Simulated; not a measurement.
# La4B8P7, a composed functional: a self-consistent calculation at fixed positions

Program: an electronic-structure code (development build), plane waves with its own PAW datasets. The cell is a crystal's, with a point defect. It was generated, and needn't be a real material.

## Input

Lengths are in Å, energies in eV and positions fractional. Keys for the starting density, mixing and convergence are left out.

```yaml
crystal:
  lattice:
    - [5.826943, -0.111424, -0.030861]
    - [-0.111424, 5.717426, 0.108892]
    - [-0.045231, 0.159596, 8.647484]
  atoms:
    - { symbol: La, position: [0.00232, 0.98334, 0.991983] }
    - { symbol: La, position: [0.008181, 0.010507, 0.491958] }
    - { symbol: La, position: [0.508241, 0.499403, 0.00134] }
    - { symbol: La, position: [0.468059, 0.501408, 0.509353] }
    - { symbol: B, position: [0.377396, 0.891033, 0.243991] }
    - { symbol: B, position: [0.343647, 0.857462, 0.753706] }
    - { symbol: B, position: [0.134787, 0.350339, 0.250475] }
    - { symbol: B, position: [0.130868, 0.378196, 0.756436] }
    - { symbol: B, position: [0.641682, 0.130555, 0.241015] }
    - { symbol: B, position: [0.627418, 0.100828, 0.744741] }
    - { symbol: B, position: [0.87779, 0.636777, 0.239015] }
    - { symbol: B, position: [0.867108, 0.647502, 0.750425] }
    - { symbol: P, position: [0.174179, 0.670988, 0.246393] }
    - { symbol: P, position: [0.159772, 0.679597, 0.756696] }
    - { symbol: P, position: [0.323305, 0.177216, 0.755439] }
    - { symbol: P, position: [0.838494, 0.31878, 0.251911] }
    - { symbol: P, position: [0.835341, 0.348994, 0.759911] }
    - { symbol: P, position: [0.667342, 0.850764, 0.238927] }
    - { symbol: P, position: [0.655525, 0.840845, 0.728562] }
kpoints:
  mp_grid: { grid: [3, 3, 2], shift: [0.5, 0.5, 0.5] }
magnetization:
  spin_polarized: false
scf:
  occupations: { method: fermi_dirac, width: 0.0141 }
  lower_state_search: "off"
hamiltonian:
  pseudopotentials: { kind: paw }
  xc: { exchange: b88, correlation: pbe }
basis:
  ecutwfc: 420
```

## Result

- Free energy: -31650.0439 eV per cell, -1665.7918 eV per atom (its zero depends on the PAW datasets)
- Energy extrapolated to zero smearing: -31650.0402 eV per cell
- Valence electrons: 103
- k-points at the start of the run: 9
- Spin: not polarised

Electrons near each atom are the smooth valence density's integral over a sphere (radii in Å: La 1.40, B 1.15, P 1.39). The spheres may overlap, only waves up to 11 Å⁻¹ are summed, and the values aren't ionic charges.

| Atom | Electrons |
|---|---|
| La 1 | 8.34 |
| La 2 | 8.31 |
| La 3 | 8.29 |
| La 4 | 8.31 |
| B 5 | 3.40 |
| B 6 | 4.11 |
| B 7 | 3.22 |
| B 8 | 4.06 |
| B 9 | 3.86 |
| B 10 | 3.93 |
| B 11 | 3.72 |
| B 12 | 4.02 |
| P 13 | 5.81 |
| P 14 | 6.43 |
| P 15 | 5.81 |
| P 16 | 6.05 |
| P 17 | 5.81 |
| P 18 | 6.03 |
| P 19 | 6.15 |

Long-wave Fourier components of the smooth valence density, as its integral over the cell times exp(-iG·r), in electrons:

| h k l | d, Å | Re | Im |
|---|---|---|---|
| 0 0 1 | 8.643 | 0.94 | 4.86 |
| 1 0 0 | 5.824 | 2.63 | 0.97 |
| 0 1 0 | 5.711 | -0.56 | 3.72 |
| 1 0 -1 | 4.851 | -3.15 | 3.48 |
| 0 1 1 | 4.849 | 1.01 | 1.29 |
| 1 0 1 | 4.809 | 3.55 | 0.02 |
| 0 1 -1 | 4.685 | -1.61 | 0.70 |
| 0 0 2 | 4.321 | -12.5 | -0.58 |
| 1 -1 0 | 4.158 | 9.89 | 3.36 |
| 1 1 0 | 4.002 | 13.2 | 1.15 |
| 1 -1 -1 | 3.797 | -3.19 | -4.30 |
| 1 -1 1 | 3.698 | 2.31 | -0.96 |
| 1 1 1 | 3.659 | 0.20 | -2.68 |
| 1 1 -1 | 3.604 | 0.16 | 2.24 |

This state isn't known to be the ground state.
